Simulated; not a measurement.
# Zn2Al4O8, r2SCAN: a self-consistent calculation at fixed positions

Program: an electronic-structure code (development build), plane waves with its own PAW datasets. The cell is strained, with displaced atoms. It was generated, and needn't be a real material.

## Input

Lengths are in Å, energies in eV and positions fractional. Keys for the starting density, mixing and convergence are left out.

```yaml
crystal:
  lattice:
    - [0.00922, 3.987785, 3.966854]
    - [3.954256, 0.001691, 3.974384]
    - [3.954279, 3.995338, 0.001667]
  atoms:
    - { symbol: Zn, position: [0.13217, 0.134636, 0.109946] }
    - { symbol: Zn, position: [0.887818, 0.879652, 0.875449] }
    - { symbol: Al, position: [0.500514, 0.512938, 0.471884] }
    - { symbol: Al, position: [0.994771, 0.508384, 0.501508] }
    - { symbol: Al, position: [0.509668, 0.483275, 0.988946] }
    - { symbol: Al, position: [0.508125, 0.022705, 0.465036] }
    - { symbol: O, position: [0.279237, 0.264767, 0.235871] }
    - { symbol: O, position: [0.290277, 0.698649, 0.756979] }
    - { symbol: O, position: [0.266705, 0.27672, 0.686378] }
    - { symbol: O, position: [0.737636, 0.291234, 0.722657] }
    - { symbol: O, position: [0.698624, 0.271914, 0.264007] }
    - { symbol: O, position: [0.745867, 0.706787, 0.747597] }
    - { symbol: O, position: [0.268599, 0.729197, 0.239035] }
    - { symbol: O, position: [0.74143, 0.726385, 0.293076] }
kpoints:
  mp_grid: { grid: [4, 4, 4], shift: [0.0, 0.5, 0.0] }
magnetization:
  spin_polarized: false
scf:
  occupations: { method: fermi_dirac }
  lower_state_search: "off"
hamiltonian:
  pseudopotentials: { kind: paw }
  xc: r2scan
basis:
  ecutwfc: 500
```

## Result

- Free energy: -13379.8313 eV per cell, -955.7022 eV per atom (its zero depends on the PAW datasets)
- Energy extrapolated to zero smearing: -13379.8313 eV per cell
- Valence electrons: 84
- k-points at the start of the run: 32
- Spin: not polarised

Electrons near each atom are the smooth valence density's integral over a sphere (radii in Å: Zn 1.40, Al 1.40, O 0.95). The spheres may overlap, only waves up to 11 Å⁻¹ are summed, and the values aren't ionic charges.

| Atom | Electrons |
|---|---|
| Zn 1 | 12.20 |
| Zn 2 | 12.13 |
| Al 3 | 4.55 |
| Al 4 | 4.33 |
| Al 5 | 4.82 |
| Al 6 | 4.05 |
| O 7 | 5.98 |
| O 8 | 5.93 |
| O 9 | 5.97 |
| O 10 | 5.96 |
| O 11 | 6.02 |
| O 12 | 5.94 |
| O 13 | 5.93 |
| O 14 | 5.98 |

Long-wave Fourier components of the smooth valence density, as the integral over the cell of the density times exp(-iG·r), in electrons:

| h k l | d, Å | Re | Im |
|---|---|---|---|
| 1 1 1 | 4.589 | -6.02 | 1.07 |
| 0 1 0 | 4.586 | 2.87 | -0.98 |
| 0 0 1 | 4.586 | 8.17 | 0.10 |
| 1 0 0 | 4.575 | 5.48 | -0.70 |
| 1 0 1 | 3.991 | 0.65 | -0.36 |
| 1 1 0 | 3.970 | 0.64 | 0.90 |
| 0 1 1 | 3.950 | 0.87 | -0.81 |
| 0 1 -1 | 2.817 | 17.2 | 2.42 |
| 2 1 1 | 2.812 | -17.1 | 2.53 |
| 1 1 2 | 2.811 | -17.2 | 0.78 |
| 1 -1 0 | 2.804 | 17.6 | -1.96 |
| 1 2 1 | 2.803 | -17.1 | 1.12 |
| 1 0 -1 | 2.797 | 17.1 | -4.41 |
| 1 0 2 | 2.405 | -10.1 | -0.73 |

This state isn't known to be the ground state.
